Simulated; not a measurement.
# Pt6Sn2, PBE: a self-consistent calculation at fixed positions

Program: an electronic-structure code (development build), plane waves with its own PAW datasets. The cell is a known structure type with other elements put in, then strained and with its atoms displaced. It was generated, and needn't be a real material.

## Input

Lengths are in Å, energies in eV and positions fractional. Keys for the starting density, mixing and convergence are left out.

```yaml
crystal:
  lattice:
    - [5.766852, -0.073444, 0.106665]
    - [-2.947031, 5.024988, 0.023463]
    - [0.085328, 0.070938, 4.805416]
  atoms:
    - { symbol: Pt, position: [0.832335, 0.670999, 0.244993] }
    - { symbol: Pt, position: [0.166534, 0.847974, 0.747546] }
    - { symbol: Pt, position: [0.323325, 0.153909, 0.248578] }
    - { symbol: Pt, position: [0.159973, 0.320433, 0.745032] }
    - { symbol: Pt, position: [0.853591, 0.16478, 0.261444] }
    - { symbol: Pt, position: [0.687843, 0.848652, 0.745978] }
    - { symbol: Sn, position: [0.323513, 0.669385, 0.25714] }
    - { symbol: Sn, position: [0.667692, 0.325168, 0.751476] }
kpoints:
  mp_grid: { grid: [4, 4, 4], shift: [0.0, 0.5, 0.0] }
magnetization:
  spin_polarized: false
scf:
  occupations: { method: fermi_dirac }
  lower_state_search: "off"
hamiltonian:
  pseudopotentials: { kind: paw }
  xc: pbe
basis:
  ecutwfc: 420
```

## Result

- Free energy: -87188.5887 eV per cell, -10898.5736 eV per atom (its zero depends on the PAW datasets)
- Energy extrapolated to zero smearing: -87188.5163 eV per cell
- Valence electrons: 136
- k-points at the start of the run: 32
- Spin: not polarised

Electrons near each atom are the smooth valence density's integral over a sphere (radii in Å: Pt 1.40, Sn 1.40). The spheres may overlap, only waves up to 11 Å⁻¹ are summed, and the values aren't ionic charges.

| Atom | Electrons |
|---|---|
| Pt 1 | 16.95 |
| Pt 2 | 16.98 |
| Pt 3 | 16.98 |
| Pt 4 | 16.98 |
| Pt 5 | 16.98 |
| Pt 6 | 16.97 |
| Sn 7 | 12.23 |
| Sn 8 | 12.23 |

Long-wave Fourier components of the smooth valence density, as its integral over the cell times exp(-iG·r), in electrons:

| h k l | d, Å | Re | Im |
|---|---|---|---|
| 1 -1 0 | 5.047 | 6.71 | -0.32 |
| 0 1 0 | 4.985 | 9.32 | -1.32 |
| 1 0 0 | 4.933 | 8.99 | -0.53 |
| 0 0 1 | 4.801 | -1.90 | 0.04 |
| 1 0 1 | 3.524 | 2.59 | -0.26 |
| 0 1 1 | 3.513 | -3.27 | 2.40 |
| 1 -1 1 | 3.508 | -3.89 | -1.83 |
| 1 -1 -1 | 3.450 | 4.81 | -2.30 |
| 0 1 -1 | 3.406 | 2.15 | -1.34 |
| 1 0 -1 | 3.363 | -3.36 | 0.60 |
| 1 -2 0 | 2.912 | -5.10 | -0.24 |
| 2 -1 0 | 2.881 | -4.79 | 4.13 |
| 1 1 0 | 2.847 | -4.86 | -1.63 |
| 2 -2 0 | 2.523 | -34.0 | 0.98 |

This state isn't known to be the ground state.
